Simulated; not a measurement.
# NiSe, a composed functional: a self-consistent calculation at fixed positions

Program: an electronic-structure code (development build), plane waves with its own PAW datasets. The cell is a known structure type with other elements put in, then strained and with its atoms displaced. It was generated, and needn't be a real material.

## Input

Lengths are in Å, energies in eV and positions fractional. Keys for the starting density, mixing and convergence are left out.

```yaml
crystal:
  lattice:
    - [-0.056919, 2.515675, 2.599538]
    - [2.510323, -0.005881, 2.5485]
    - [2.551118, 2.505432, -0.046676]
  atoms:
    - { symbol: Ni, position: [0.021578, 0.024924, 0.969857] }
    - { symbol: Se, position: [0.52123, 0.493365, 0.48871] }
kpoints:
  mp_grid: { grid: [6, 6, 6], shift: [0.0, 0.0, 0.5] }
magnetization:
  spin_polarized: false
scf:
  occupations: { method: fermi_dirac }
  lower_state_search: "off"
hamiltonian:
  pseudopotentials: { kind: paw }
  xc: { exchange: r2scan, correlation: pbe }
basis:
  ecutwfc: 500
```

## Result

- Free energy: -11322.6184 eV per cell, -5661.3092 eV per atom (its zero depends on the PAW datasets)
- Energy extrapolated to zero smearing: -11322.5919 eV per cell
- Valence electrons: 34
- k-points at the start of the run: 108
- Spin: not polarised

Electrons near each atom are the smooth valence density's integral over a sphere (radii in Å: Ni 1.38, Se 1.40). The spheres may overlap, only waves up to 11 Å⁻¹ are summed, and the values aren't ionic charges.

| Atom | Electrons |
|---|---|
| Ni 1 | 17.45 |
| Se 2 | 15.14 |

Long-wave Fourier components of the smooth valence density, as its integral over the cell times exp(-iG·r), in electrons:

| h k l | d, Å | Re | Im |
|---|---|---|---|
| 1 0 0 | 2.996 | 2.69 | -0.39 |
| 0 0 1 | 2.980 | 2.51 | 1.80 |
| 0 1 0 | 2.919 | 2.58 | -2.56 |
| 1 1 1 | 2.910 | 2.67 | -1.16 |
| 1 1 0 | 2.596 | 21.8 | -4.55 |
| 0 1 1 | 2.558 | 22.1 | 1.49 |
| 1 0 1 | 2.514 | 21.9 | 0.08 |
| 1 0 -1 | 1.857 | 16.4 | -4.62 |
| 2 1 1 | 1.807 | 16.3 | -3.35 |
| 0 1 -1 | 1.804 | 16.0 | -3.48 |
| 1 -1 0 | 1.798 | 16.4 | -1.00 |
| 1 2 1 | 1.788 | 16.1 | -2.31 |
| 1 1 2 | 1.787 | 16.4 | 1.17 |
| 2 1 0 | 1.577 | 1.83 | -2.13 |

This state isn't known to be the ground state.
